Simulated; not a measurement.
# H4O4Pb4Br4, a composed functional: a self-consistent calculation at fixed positions

Program: an electronic-structure code (development build), plane waves with its own PAW datasets. The cell is strained, with displaced atoms. It was generated, and needn't be a real material.

## Input

Lengths are in Å, energies in eV and positions fractional. Keys for the starting density, mixing and convergence are left out.

```yaml
crystal:
  lattice:
    - [7.637014, -0.24885, -0.134955]
    - [-0.13765, 3.912392, -0.043196]
    - [-0.182988, -0.105885, 10.468715]
  atoms:
    - { symbol: H, position: [0.298683, 0.253955, 0.375658] }
    - { symbol: H, position: [0.196112, 0.721356, 0.890871] }
    - { symbol: H, position: [0.799807, 0.248138, 0.123772] }
    - { symbol: H, position: [0.695434, 0.74615, 0.616343] }
    - { symbol: O, position: [0.369803, 0.249809, 0.458682] }
    - { symbol: O, position: [0.122201, 0.735603, 0.958548] }
    - { symbol: O, position: [0.875232, 0.235376, 0.038007] }
    - { symbol: O, position: [0.629341, 0.73928, 0.536299] }
    - { symbol: Pb, position: [0.192688, 0.244167, 0.090002] }
    - { symbol: Pb, position: [0.302472, 0.737608, 0.580618] }
    - { symbol: Pb, position: [0.690497, 0.257756, 0.416229] }
    - { symbol: Pb, position: [0.807198, 0.770258, 0.920879] }
    - { symbol: Br, position: [0.054853, 0.743908, 0.319656] }
    - { symbol: Br, position: [0.440412, 0.25616, 0.820307] }
    - { symbol: Br, position: [0.558499, 0.741884, 0.17688] }
    - { symbol: Br, position: [0.939853, 0.259883, 0.680712] }
kpoints:
  mp_grid: { grid: [3, 5, 2], shift: [0.5, 0.0, 0.5] }
magnetization:
  spin_polarized: false
scf:
  occupations: { method: fermi_dirac }
  lower_state_search: "off"
hamiltonian:
  pseudopotentials: { kind: paw }
  xc:
    exchange: { pbe: { weight: 1.0, kappa: 0.624, mu: 0.132 } }
    correlation: pbesol
basis:
  ecutwfc: 420
```

## Result

- Free energy: -60341.8527 eV per cell, -3771.3658 eV per atom (its zero depends on the PAW datasets)
- Energy extrapolated to zero smearing: -60341.8527 eV per cell
- Valence electrons: 112
- k-points at the start of the run: 15
- Spin: not polarised

Electrons near each atom are the smooth valence density's integral over a sphere (radii in Å: H 0.66, O 0.95, Pb 1.40, Br 1.40). The spheres may overlap, only waves up to 11 Å⁻¹ are summed, and the values aren't ionic charges.

| Atom | Electrons |
|---|---|
| H 1 | 0.94 |
| H 2 | 1.16 |
| H 3 | 0.78 |
| H 4 | 1.06 |
| O 5 | 5.75 |
| O 6 | 5.83 |
| O 7 | 5.72 |
| O 8 | 5.80 |
| Pb 9 | 11.81 |
| Pb 10 | 11.81 |
| Pb 11 | 11.83 |
| Pb 12 | 11.87 |
| Br 13 | 6.03 |
| Br 14 | 6.02 |
| Br 15 | 6.03 |
| Br 16 | 6.02 |

Long-wave Fourier components of the smooth valence density, as its integral over the cell times exp(-iG·r), in electrons:

| h k l | d, Å | Re | Im |
|---|---|---|---|
| 0 0 1 | 10.462 | -0.04 | -1.05 |
| 1 0 0 | 7.620 | 0.54 | 0.02 |
| 1 0 -1 | 6.268 | 21.1 | 0.39 |
| 1 0 1 | 6.056 | 20.6 | 0.76 |
| 0 0 2 | 5.231 | 28.0 | -0.06 |
| 1 0 -2 | 4.387 | 17.3 | 1.35 |
| 1 0 2 | 4.241 | -17.2 | 0.34 |
| 0 1 0 | 3.905 | -0.95 | -0.07 |
| 2 0 0 | 3.810 | -17.8 | -0.48 |
| 0 1 -1 | 3.686 | 12.5 | 0.41 |
| 0 1 1 | 3.631 | -7.62 | 0.02 |
| 2 0 -1 | 3.622 | 16.0 | 0.34 |
| 1 -1 0 | 3.576 | 1.32 | 0.96 |
| 2 0 1 | 3.539 | -13.5 | 0.81 |

This state isn't known to be the ground state.
